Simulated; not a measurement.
# F6RbBr, PBE: a self-consistent calculation at fixed positions

Program: an electronic-structure code (development build), plane waves with its own PAW datasets. The cell is a known structure type with other elements put in, then strained and with its atoms displaced. It was generated, and needn't be a real material.

## Input

Lengths are in Å, energies in eV and positions fractional. Keys for the starting density, mixing and convergence are left out.

```yaml
crystal:
  lattice:
    - [5.060951, 0.023407, 0.008743]
    - [-0.549744, 4.973954, 0.03353]
    - [-0.567354, -0.603805, 5.106278]
  atoms:
    - { symbol: F, position: [0.075548, 0.813359, 0.717529] }
    - { symbol: F, position: [0.706882, 0.075834, 0.806595] }
    - { symbol: F, position: [0.809426, 0.704774, 0.073631] }
    - { symbol: F, position: [0.919827, 0.187067, 0.301101] }
    - { symbol: F, position: [0.299263, 0.917491, 0.184935] }
    - { symbol: F, position: [0.197492, 0.290609, 0.929215] }
    - { symbol: Rb, position: [0.500638, 0.495418, 0.496528] }
    - { symbol: Br, position: [0.996888, 0.000944, 0.999268] }
kpoints:
  mp_grid: { grid: [4, 4, 4], shift: [0.0, 0.0, 0.0] }
magnetization:
  spin_polarized: false
scf:
  occupations: { method: fermi_dirac, width: 0.0478 }
  lower_state_search: "off"
hamiltonian:
  pseudopotentials: { kind: paw }
  xc: pbe
basis:
  ecutwfc: 420
```

## Result

- Free energy: -10895.2841 eV per cell, -1361.9105 eV per atom (its zero depends on the PAW datasets)
- Energy extrapolated to zero smearing: -10895.2841 eV per cell
- Valence electrons: 58
- k-points at the start of the run: 36
- Spin: not polarised

Electrons near each atom are the smooth valence density's integral over a sphere (radii in Å: F 0.96, Rb 1.40, Br 1.40). The spheres may overlap, only waves up to 11 Å⁻¹ are summed, and the values aren't ionic charges.

| Atom | Electrons |
|---|---|
| F 1 | 6.75 |
| F 2 | 6.74 |
| F 3 | 6.75 |
| F 4 | 6.72 |
| F 5 | 6.72 |
| F 6 | 6.75 |
| Rb 7 | 7.44 |
| Br 8 | 8.46 |

Long-wave Fourier components of the smooth valence density, as its integral over the cell times exp(-iG·r), in electrons:

| h k l | d, Å | Re | Im |
|---|---|---|---|
| 0 0 1 | 5.111 | 11.1 | 0.03 |
| 1 0 0 | 4.997 | 10.1 | 0.25 |
| 0 1 0 | 4.946 | 10.9 | -0.06 |
| 1 0 -1 | 3.809 | 8.71 | -1.09 |
| 0 1 -1 | 3.768 | 8.79 | 0.41 |
| 1 -1 0 | 3.741 | 8.70 | -0.09 |
| 1 0 1 | 3.376 | 7.05 | -0.34 |
| 0 1 1 | 3.374 | 7.21 | 1.33 |
| 1 1 0 | 3.326 | 7.33 | 0.32 |
| 1 -1 -1 | 3.028 | 2.93 | -1.08 |
| 1 -1 1 | 3.009 | 4.02 | -0.43 |
| 1 1 -1 | 3.007 | 3.17 | 0.07 |
| 1 1 1 | 2.610 | -26.7 | 0.12 |
| 0 0 2 | 2.556 | -4.58 | 0.67 |

This state isn't known to be the ground state.
